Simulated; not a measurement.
# Tl2Pr4Cl2O6, r2SCAN: a self-consistent calculation at fixed positions

Program: an electronic-structure code (development build), plane waves with its own PAW datasets. The cell is a known structure type with other elements put in, at an estimated volume. It was generated, and needn't be a real material.

## Input

Lengths are in Å, energies in eV and positions fractional. Keys for the starting density, mixing and convergence are left out.

```yaml
crystal:
  lattice:
    - [3.958692, 0.0, 0.0]
    - [-1.979346, 3.42833, 0.0]
    - [0.0, 0.0, 18.991439]
  atoms:
    - { symbol: Tl, position: [0.66667, 0.33333, 0.75] }
    - { symbol: Tl, position: [0.33333, 0.66667, 0.25] }
    - { symbol: Pr, position: [0.33333, 0.66667, 0.60842] }
    - { symbol: Pr, position: [0.66667, 0.33333, 0.10842] }
    - { symbol: Pr, position: [0.33333, 0.66667, 0.89158] }
    - { symbol: Pr, position: [0.66667, 0.33333, 0.39158] }
    - { symbol: Cl, position: [0.0, 0.0, 0.5] }
    - { symbol: Cl, position: [0.0, 0.0, 0.0] }
    - { symbol: O, position: [0.66667, 0.33333, 0.6353] }
    - { symbol: O, position: [0.33333, 0.66667, 0.1353] }
    - { symbol: O, position: [0.66667, 0.33333, 0.8647] }
    - { symbol: O, position: [0.33333, 0.66667, 0.3647] }
    - { symbol: O, position: [0.33333, 0.66667, 0.75] }
    - { symbol: O, position: [0.66667, 0.33333, 0.25] }
kpoints:
  mp_grid: { grid: [5, 5, 1], shift: [0.0, 0.0, 0.5] }
magnetization:
  spin_polarized: false
scf:
  occupations: { method: fermi_dirac }
  lower_state_search: standard
hamiltonian:
  pseudopotentials: { kind: paw }
  xc: r2scan
basis:
  ecutwfc: 500
```

## Result

- Free energy: -56301.3446 eV per cell, -4021.5246 eV per atom (its zero depends on the PAW datasets)
- Energy extrapolated to zero smearing: -56300.6721 eV per cell
- Valence electrons: 128
- k-points at the start of the run: 5
- Spin: not polarised

Electrons near each atom are the smooth valence density's integral over a sphere (radii in Å: Tl 1.40, Pr 1.40, Cl 1.28, O 0.95). The spheres may overlap, only waves up to 11 Å⁻¹ are summed, and the values aren't ionic charges.

| Atom | Electrons |
|---|---|
| Tl 1 | 11.46 |
| Tl 2 | 11.46 |
| Pr 3 | 10.47 |
| Pr 4 | 10.47 |
| Pr 5 | 10.47 |
| Pr 6 | 10.47 |
| Cl 7 | 6.29 |
| Cl 8 | 6.29 |
| O 9 | 5.74 |
| O 10 | 5.74 |
| O 11 | 5.74 |
| O 12 | 5.74 |
| O 13 | 5.63 |
| O 14 | 5.63 |

Long-wave Fourier components of the smooth valence density, as its integral over the cell times exp(-iG·r), in electrons:

| h k l | d, Å | Re | Im |
|---|---|---|---|
| 0 0 2 | 9.496 | -16.2 | 0.00 |
| 0 0 4 | 4.748 | -12.5 | 0.00 |
| 1 0 0 | 3.428 | -27.6 | 0.00 |
| 1 -1 0 | 3.428 | -27.6 | 0.00 |
| 0 1 0 | 3.428 | -27.6 | 0.00 |
| 1 0 1 | 3.374 | -3.47 | 0.00 |
| 1 0 -1 | 3.374 | 3.47 | 0.00 |
| 1 -1 1 | 3.374 | 3.47 | 0.00 |
| 1 -1 -1 | 3.374 | -3.47 | 0.00 |
| 0 1 1 | 3.374 | 3.47 | 0.00 |
| 0 1 -1 | 3.374 | -3.47 | 0.00 |
| 1 0 2 | 3.225 | 18.5 | 0.00 |
| 1 0 -2 | 3.225 | 18.5 | 0.00 |
| 1 -1 2 | 3.225 | 18.5 | 0.00 |

This state isn't known to be the ground state.
